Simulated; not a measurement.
# In3Nd, PBE: a self-consistent calculation at fixed positions

Program: an electronic-structure code (development build), plane waves with its own PAW datasets. The cell is a known structure type with other elements put in, then strained and with its atoms displaced. It was generated, and needn't be a real material.

## Input

Lengths are in Å, energies in eV and positions fractional. Keys for the starting density, mixing and convergence are left out.

```yaml
crystal:
  lattice:
    - [4.537719, -0.113503, -0.111714]
    - [-0.113503, 4.589345, 0.161701]
    - [-0.111714, 0.161701, 4.596373]
  atoms:
    - { symbol: In, position: [0.053576, 0.485551, 0.486755] }
    - { symbol: In, position: [0.508112, 0.06815, 0.50017] }
    - { symbol: In, position: [0.563119, 0.529901, 0.975703] }
    - { symbol: Nd, position: [0.973771, 0.984226, 0.009734] }
kpoints:
  mp_grid: { grid: [4, 4, 4], shift: [0.0, 0.5, 0.5] }
magnetization:
  spin_polarized: false
scf:
  occupations: { method: fermi_dirac }
  lower_state_search: "off"
hamiltonian:
  pseudopotentials: { kind: paw }
  xc: pbe
basis:
  ecutwfc: 420
```

## Result

- Free energy: -24123.8161 eV per cell, -6030.9540 eV per atom (its zero depends on the PAW datasets)
- Energy extrapolated to zero smearing: -24123.5279 eV per cell
- Valence electrons: 53
- k-points at the start of the run: 32
- Spin: not polarised

Electrons near each atom are the smooth valence density's integral over a sphere (radii in Å: In 1.40, Nd 1.40). The spheres may overlap, only waves up to 11 Å⁻¹ are summed, and the values aren't ionic charges.

| Atom | Electrons |
|---|---|
| In 1 | 11.55 |
| In 2 | 11.56 |
| In 3 | 11.59 |
| Nd 4 | 11.68 |

Long-wave Fourier components of the smooth valence density, as the integral over the cell of the density times exp(-iG·r), in electrons:

| h k l | d, Å | Re | Im |
|---|---|---|---|
| 0 0 1 | 4.584 | -0.34 | 0.09 |
| 0 1 0 | 4.577 | -0.96 | -2.19 |
| 1 0 0 | 4.530 | -0.16 | 2.70 |
| 0 1 1 | 3.356 | -0.24 | 5.48 |
| 1 0 -1 | 3.299 | 0.81 | 8.88 |
| 1 -1 0 | 3.298 | 0.21 | -0.82 |
| 1 0 1 | 3.150 | -0.61 | 4.22 |
| 1 1 0 | 3.146 | -1.50 | 3.02 |
| 0 1 -1 | 3.133 | 0.02 | 7.04 |
| 1 -1 -1 | 2.789 | 25.1 | -2.60 |
| 1 1 1 | 2.612 | 23.5 | -5.81 |
| 1 -1 1 | 2.578 | 23.8 | -0.14 |
| 1 1 -1 | 2.576 | 21.6 | -7.80 |
| 0 0 2 | 2.292 | 20.9 | 2.12 |

This state isn't known to be the ground state. Spin polarisation was switched off, and a magnetic state may lie much lower.
